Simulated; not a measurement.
# ErB2, r2SCAN: a self-consistent calculation at fixed positions

Program: an electronic-structure code (development build), plane waves with its own PAW datasets. The cell is a known structure type with other elements put in, at an estimated volume. It was generated, and needn't be a real material.

## Input

Lengths are in Å, energies in eV and positions fractional. Keys for the starting density, mixing and convergence are left out.

```yaml
crystal:
  lattice:
    - [0.0, 2.561367, 2.561367]
    - [2.561367, 0.0, 2.561367]
    - [2.561367, 2.561367, 0.0]
  atoms:
    - { symbol: Er, position: [0.0, 0.0, 0.0] }
    - { symbol: B, position: [0.25, 0.25, 0.25] }
    - { symbol: B, position: [0.75, 0.75, 0.75] }
kpoints:
  mp_grid: { grid: [6, 6, 6], shift: [0.0, 0.0, 0.0] }
magnetization:
  spin_polarized: false
scf:
  occupations: { method: fermi_dirac }
  lower_state_search: standard
hamiltonian:
  pseudopotentials: { kind: paw }
  xc: r2scan
basis:
  ecutwfc: 500
```

## Result

- Free energy: -12405.7468 eV per cell, -4135.2489 eV per atom (its zero depends on the PAW datasets)
- Energy extrapolated to zero smearing: -12405.6590 eV per cell
- Valence electrons: 28
- k-points at the start of the run: 16
- Spin: not polarised

Electrons near each atom are the smooth valence density's integral over a sphere (radii in Å: Er 1.40, B 1.15). The spheres may overlap, only waves up to 11 Å⁻¹ are summed, and the values aren't ionic charges.

| Atom | Electrons |
|---|---|
| Er 1 | 21.10 |
| B 2 | 2.85 |
| B 3 | 2.85 |

Long-wave Fourier components of the smooth valence density, as its integral over the cell times exp(-iG·r), in electrons:

| h k l | d, Å | Re | Im |
|---|---|---|---|
| 0 0 1 | 2.958 | 14.4 | 0.00 |
| 0 1 0 | 2.958 | 14.4 | 0.00 |
| 1 0 0 | 2.958 | 14.4 | 0.00 |
| 1 1 1 | 2.958 | 14.4 | 0.00 |
| 0 1 1 | 2.561 | 10.9 | 0.00 |
| 1 0 1 | 2.561 | 10.9 | 0.00 |
| 1 1 0 | 2.561 | 10.9 | 0.00 |
| 0 1 -1 | 1.811 | 9.43 | 0.00 |
| 1 0 -1 | 1.811 | 9.43 | 0.00 |
| 1 1 2 | 1.811 | 9.43 | 0.00 |
| 1 2 1 | 1.811 | 9.43 | 0.00 |
| 1 -1 0 | 1.811 | 9.43 | 0.00 |
| 2 1 1 | 1.811 | 9.43 | 0.00 |
| 0 1 2 | 1.545 | 6.88 | 0.00 |

This state isn't known to be the ground state.
